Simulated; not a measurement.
# Si2LuOs2, r2SCAN: a self-consistent calculation at fixed positions

Program: an electronic-structure code (development build), plane waves with its own PAW datasets. The cell is a known structure type with other elements put in, then strained and with its atoms displaced. It was generated, and needn't be a real material.

## Input

Lengths are in Å, energies in eV and positions fractional. Keys for the starting density, mixing and convergence are left out.

```yaml
crystal:
  lattice:
    - [0.073173, 4.279545, -0.06073]
    - [4.036415, 0.073173, -0.075424]
    - [2.143095, 2.247458, -4.995675]
  atoms:
    - { symbol: Si, position: [0.375172, 0.375655, 0.255711] }
    - { symbol: Si, position: [0.611284, 0.622703, 0.793435] }
    - { symbol: Lu, position: [0.96412, 0.007449, 0.006352] }
    - { symbol: Os, position: [0.773617, 0.31411, 0.472323] }
    - { symbol: Os, position: [0.205736, 0.738523, 0.502733] }
kpoints:
  mp_grid: { grid: [5, 5, 4], shift: [0.5, 0.0, 0.5] }
magnetization:
  spin_polarized: false
scf:
  occupations: { method: fermi_dirac }
  lower_state_search: "off"
hamiltonian:
  pseudopotentials: { kind: paw }
  xc: r2scan
basis:
  ecutwfc: 500
```

## Result

- Free energy: -38819.5768 eV per cell, -7763.9154 eV per atom (its zero depends on the PAW datasets)
- Energy extrapolated to zero smearing: -38819.5332 eV per cell
- Valence electrons: 65
- k-points at the start of the run: 50
- Spin: not polarised

Electrons near each atom are the smooth valence density's integral over a sphere (radii in Å: Si 1.40, Lu 1.40, Os 1.40). The spheres may overlap, only waves up to 11 Å⁻¹ are summed, and the values aren't ionic charges.

| Atom | Electrons |
|---|---|
| Si 1 | 4.28 |
| Si 2 | 3.81 |
| Lu 3 | 22.81 |
| Os 4 | 15.06 |
| Os 5 | 15.11 |

Long-wave Fourier components of the smooth valence density, as its integral over the cell times exp(-iG·r), in electrons:

| h k l | d, Å | Re | Im |
|---|---|---|---|
| 0 0 1 | 4.924 | -3.79 | -2.99 |
| 1 0 1 | 3.963 | 13.7 | 3.59 |
| 1 0 0 | 3.883 | 21.1 | 4.56 |
| 0 1 1 | 3.780 | 19.5 | -1.52 |
| 0 1 0 | 3.686 | 11.4 | -0.05 |
| 1 1 1 | 2.986 | 2.06 | 2.52 |
| 1 -1 0 | 2.885 | 1.02 | 0.55 |
| 1 0 2 | 2.639 | 16.7 | 2.19 |
| 1 1 2 | 2.607 | 30.8 | 2.32 |
| 0 1 2 | 2.592 | 15.4 | -2.15 |
| 1 0 -1 | 2.570 | 11.0 | 4.27 |
| 1 1 0 | 2.503 | 28.1 | 1.41 |
| 0 1 -1 | 2.502 | 20.5 | -1.19 |
| 1 -1 -1 | 2.497 | 28.9 | 6.92 |

This state isn't known to be the ground state.
